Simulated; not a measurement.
# O3Sn2K2, PBE: a self-consistent calculation at fixed positions

Program: an electronic-structure code (development build), plane waves with its own PAW datasets. The cell is a slab in vacuum. It was generated, and needn't be a real material.

## Input

Lengths are in Å, energies in eV and positions fractional. Keys for the starting density, mixing and convergence are left out.

```yaml
crystal:
  lattice:
    - [5.914738, 0.0, 0.0]
    - [2.893662, -5.043239, 0.0]
    - [0.0, 0.0, 17.61862132]
  atoms:
    - { symbol: O, position: [0.162166, 0.719067, 0.54474017] }
    - { symbol: O, position: [0.688834, 0.208235, 0.53935662] }
    - { symbol: O, position: [0.042645, 0.046487, 0.40046099] }
    - { symbol: Sn, position: [0.49248, 0.545769, 0.59953901] }
    - { symbol: Sn, position: [0.872997, 0.915262, 0.47421646] }
    - { symbol: K, position: [0.158643, 0.239292, 0.54246113] }
    - { symbol: K, position: [0.538524, 0.54314, 0.40579968] }
kpoints:
  mp_grid: { grid: [4, 4, 1], shift: [0.5, 0.5, 0.0] }
magnetization:
  spin_polarized: false
scf:
  occupations: { method: fermi_dirac }
hamiltonian:
  pseudopotentials: { kind: paw }
  xc: pbe
basis:
  ecutwfc: 420
```

## Result

- Free energy: -16826.1925 eV per cell, -2403.7418 eV per atom (its zero depends on the PAW datasets)
- Energy extrapolated to zero smearing: -16826.1887 eV per cell
- Valence electrons: 64
- k-points at the start of the run: 8
- Spin: not polarised

Electrons near each atom are the smooth valence density's integral over a sphere (radii in Å: O 0.95, Sn 1.40, K 1.40). The spheres may overlap, only waves up to 11 Å⁻¹ are summed, and the values aren't ionic charges.

| Atom | Electrons |
|---|---|
| O 1 | 5.75 |
| O 2 | 5.76 |
| O 3 | 5.54 |
| Sn 4 | 12.45 |
| Sn 5 | 12.85 |
| K 6 | 7.84 |
| K 7 | 7.82 |

Long-wave Fourier components of the smooth valence density, as its integral over the cell times exp(-iG·r), in electrons:

| h k l | d, Å | Re | Im |
|---|---|---|---|
| 0 0 1 | 17.619 | -56.8 | 2.77 |
| 0 0 2 | 8.809 | 38.5 | -4.90 |
| 0 0 3 | 5.873 | -16.7 | 6.26 |
| 1 0 0 | 5.130 | 0.07 | 2.37 |
| 1 1 0 | 5.074 | 27.2 | 4.55 |
| 0 1 0 | 5.043 | -1.38 | 2.33 |
| 1 0 1 | 4.926 | 1.15 | -8.50 |
| 1 0 -1 | 4.926 | -5.07 | 3.46 |
| 1 1 1 | 4.876 | -23.9 | -5.45 |
| 1 1 -1 | 4.876 | -21.6 | -6.41 |
| 0 1 1 | 4.848 | 0.11 | -8.85 |
| 0 1 -1 | 4.848 | -1.23 | 5.30 |
| 1 0 2 | 4.433 | 0.78 | 12.0 |
| 1 0 -2 | 4.433 | 12.3 | -6.18 |

This state isn't known to be the ground state.
